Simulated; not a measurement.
# SiH2, r2SCAN0: a self-consistent calculation at fixed positions

Program: an electronic-structure code (development build), plane waves with its own PAW datasets. The system is an isolated atom, molecule or cluster in a periodic box.

## Input

Lengths are in Å, energies in eV and positions fractional. Keys for the starting density, mixing and convergence are left out.

```yaml
crystal:
  lattice:
    - [9.451992, 0.0, 0.0]
    - [0.0, 9.451992, 0.0]
    - [0.0, 0.0, 9.451992]
  atoms:
    - { symbol: Si, position: [0.5, 0.5, 0.5] }
    - { symbol: H, position: [0.621545394, 0.5, 0.584319749] }
    - { symbol: H, position: [0.378454606, 0.5, 0.584319749] }
kpoints:
  mp_grid: { grid: [1, 1, 1], shift: [0, 0, 0] }
magnetization:
  spin_polarized: false
scf:
  occupations: { method: fermi_dirac, width: 0.0471 }
hamiltonian:
  pseudopotentials: { kind: paw }
  xc: r2scan0
basis:
  ecutwfc: 500
```

## Result

- Free energy: -667.4536 eV per cell, -222.4845 eV per atom (its zero depends on the PAW datasets)
- Valence electrons: 6
- k-points at the start of the run: 1
- Spin: not polarised

Electrons near each atom are the smooth valence density's integral over a sphere (radii in Å: Si 1.40, H 0.66). The spheres may overlap, only waves up to 11 Å⁻¹ are summed, and the values aren't ionic charges.

| Atom | Electrons |
|---|---|
| Si 1 | 3.46 |
| H 2 | 0.79 |
| H 3 | 0.79 |

Long-wave Fourier components of the smooth valence density, as its integral over the cell times exp(-iG·r), in electrons:

| h k l | d, Å | Re | Im |
|---|---|---|---|
| 0 0 1 | 9.452 | -5.02 | 0.84 |
| 0 1 0 | 9.452 | -5.53 | 0.00 |
| 1 0 0 | 9.452 | -4.86 | 0.00 |
| 0 1 1 | 6.684 | 4.63 | -0.85 |
| 0 1 -1 | 6.684 | 4.63 | 0.85 |
| 1 0 1 | 6.684 | 4.08 | -0.54 |
| 1 0 -1 | 6.684 | 4.08 | 0.54 |
| 1 1 0 | 6.684 | 4.47 | 0.00 |
| 1 -1 0 | 6.684 | 4.47 | 0.00 |
| 1 1 1 | 5.457 | -3.76 | 0.56 |
| 1 1 -1 | 5.457 | -3.76 | -0.56 |
| 1 -1 1 | 5.457 | -3.76 | 0.56 |
| 1 -1 -1 | 5.457 | -3.76 | -0.56 |
| 0 0 2 | 4.726 | 2.83 | -1.33 |

This state isn't known to be the ground state.
